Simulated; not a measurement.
# F5Os, a composed functional: a self-consistent calculation at fixed positions

Program: an electronic-structure code (development build), plane waves with its own PAW datasets. The cell is a known structure type with other elements put in, at an estimated volume. It was generated, and needn't be a real material.

## Input

Lengths are in Å, energies in eV and positions fractional. Keys for the starting density, mixing and convergence are left out.

```yaml
crystal:
  lattice:
    - [0.0, 0.0, 3.91941]
    - [3.049614, -3.049614, 1.959705]
    - [3.049614, 3.049614, -1.959705]
  atoms:
    - { symbol: F, position: [0.109, 0.158, 0.376] }
    - { symbol: F, position: [0.267, 0.624, 0.158] }
    - { symbol: F, position: [0.891, 0.842, 0.624] }
    - { symbol: F, position: [0.733, 0.376, 0.842] }
    - { symbol: Os, position: [0.0, 0.0, 0.0] }
    - { symbol: F, position: [0.5, 0.0, 0.0] }
kpoints:
  mp_grid: { grid: [6, 4, 4], shift: [0.0, 0.5, 0.5] }
magnetization:
  spin_polarized: false
scf:
  occupations: { method: fermi_dirac, width: 0.0367 }
  lower_state_search: "off"
hamiltonian:
  pseudopotentials: { kind: paw }
  xc: { exchange: { pbe: 0.19, slater: 0.81 }, correlation: pbe }
basis:
  ecutwfc: 420
```

## Result

- Free energy: -15037.1343 eV per cell, -2506.1891 eV per atom (its zero depends on the PAW datasets)
- Energy extrapolated to zero smearing: -15037.1181 eV per cell
- Valence electrons: 51
- k-points at the start of the run: 48
- Spin: not polarised

Electrons near each atom are the smooth valence density's integral over a sphere (radii in Å: F 0.96, Os 1.40). The spheres may overlap, only waves up to 11 Å⁻¹ are summed, and the values aren't ionic charges.

| Atom | Electrons |
|---|---|
| F 1 | 6.77 |
| F 2 | 6.77 |
| F 3 | 6.77 |
| F 4 | 6.77 |
| Os 5 | 16.89 |
| F 6 | 6.75 |

Long-wave Fourier components of the smooth valence density, as its integral over the cell times exp(-iG·r), in electrons:

| h k l | d, Å | Re | Im |
|---|---|---|---|
| 0 0 1 | 4.313 | 15.6 | 0.00 |
| 0 1 0 | 4.313 | 15.6 | 0.00 |
| 1 0 0 | 3.297 | 11.5 | 0.00 |
| 1 0 -1 | 3.297 | 11.5 | 0.00 |
| 1 1 0 | 3.297 | 11.5 | 0.00 |
| 1 1 -1 | 3.297 | 11.5 | 0.00 |
| 0 1 1 | 3.050 | 5.91 | 0.00 |
| 0 1 -1 | 3.050 | 5.91 | 0.00 |
| 1 0 1 | 2.239 | -14.7 | 0.00 |
| 1 0 -2 | 2.239 | 4.71 | 0.00 |
| 1 1 1 | 2.239 | 4.71 | 0.00 |
| 1 1 -2 | 2.239 | -14.7 | 0.00 |
| 1 2 0 | 2.239 | -14.7 | 0.00 |
| 1 2 -1 | 2.239 | 4.71 | 0.00 |

This state isn't known to be the ground state.
